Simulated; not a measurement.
# OsYBa2O6, PBE +U: a self-consistent calculation at fixed positions

Program: an electronic-structure code (development build), plane waves with its own PAW datasets. The cell is a known structure type with other elements put in, at an estimated volume. It was generated, and needn't be a real material.

## Input

Lengths are in Å, energies in eV and positions fractional. Keys for the starting density, mixing and convergence are left out.

```yaml
crystal:
  lattice:
    - [0.0, 4.19851496, 4.19851496]
    - [4.19851496, 0.0, 4.19851496]
    - [4.19851496, 4.19851496, 0.0]
  atoms:
    - { symbol: Os, position: [0.0, 0.0, 0.0], spin: 2.0 }
    - { symbol: "Y", position: [0.5, 0.5, 0.5] }
    - { symbol: Ba, position: [0.25, 0.25, 0.25] }
    - { symbol: Ba, position: [0.75, 0.75, 0.75] }
    - { symbol: O, position: [0.765570091, 0.234429909, 0.234429909] }
    - { symbol: O, position: [0.234429909, 0.765570091, 0.765570091] }
    - { symbol: O, position: [0.234429909, 0.765570091, 0.234429909] }
    - { symbol: O, position: [0.765570091, 0.234429909, 0.765570091] }
    - { symbol: O, position: [0.234429909, 0.234429909, 0.765570091] }
    - { symbol: O, position: [0.765570091, 0.765570091, 0.234429909] }
kpoints:
  mp_grid: { grid: [4, 4, 4], shift: [0.0, 0.0, 0.0] }
magnetization:
  spin_polarized: true
scf:
  occupations: { method: fermi_dirac, width: 0.042 }
hamiltonian:
  pseudopotentials: { kind: paw }
  xc: pbe
  hubbard:
    sites: [{ species: Os, l: d, u_eff: 3.02 }]
    projectors: all-electron-ortho-atomic
basis:
  ecutwfc: 420
```

## Result

- Free energy: -30544.3084 eV per cell, -3054.4308 eV per atom (its zero depends on the PAW datasets)
- Energy extrapolated to zero smearing: -30544.3084 eV per cell
- Valence electrons: 83
- k-points at the start of the run: 8
- Spin: collinear
- Total spin moment of the cell: about 3.0 μB

Electrons near each atom are the smooth valence density's integral over a sphere (radii in Å: Os 1.40, Y 1.40, Ba 1.40, O 0.95). The spheres may overlap, only waves up to 11 Å⁻¹ are summed, and the values aren't ionic charges. The spin moments are the program's own, from other spheres that don't overlap.

| Atom | Electrons | Spin moment, μB |
|---|---|---|
| Os 1 | 15.43 | 1.38 |
| Y 2 | 9.17 | 0.01 |
| Ba 3 | 7.37 | 0.01 |
| Ba 4 | 7.37 | 0.01 |
| O 5 | 5.72 | 0.10 |
| O 6 | 5.72 | 0.10 |
| O 7 | 5.72 | 0.10 |
| O 8 | 5.72 | 0.10 |
| O 9 | 5.72 | 0.10 |
| O 10 | 5.72 | 0.10 |

Eigenvalues of the Hubbard occupation matrices (spin up; spin down):

- Os 1 5d: 0.47 0.47 0.98 0.98 0.98; 0.33 0.33 0.33 0.42 0.42

Long-wave Fourier components of the smooth valence density, as its integral over the cell times exp(-iG·r), in electrons:

| h k l | d, Å | Re | Im |
|---|---|---|---|
| 0 0 1 | 4.848 | 7.68 | 0.00 |
| 0 1 0 | 4.848 | 7.68 | 0.00 |
| 1 0 0 | 4.848 | 7.68 | 0.00 |
| 1 1 1 | 4.848 | 7.68 | 0.00 |
| 0 1 1 | 4.199 | 18.3 | 0.00 |
| 1 0 1 | 4.199 | 18.3 | 0.00 |
| 1 1 0 | 4.199 | 18.3 | 0.00 |
| 0 1 -1 | 2.969 | 12.0 | 0.00 |
| 1 0 -1 | 2.969 | 12.0 | 0.00 |
| 1 1 2 | 2.969 | 12.0 | 0.00 |
| 1 -1 0 | 2.969 | 12.0 | 0.00 |
| 1 2 1 | 2.969 | 12.0 | 0.00 |
| 2 1 1 | 2.969 | 12.0 | 0.00 |
| 0 1 2 | 2.532 | 2.29 | 0.00 |

This state isn't known to be the ground state.
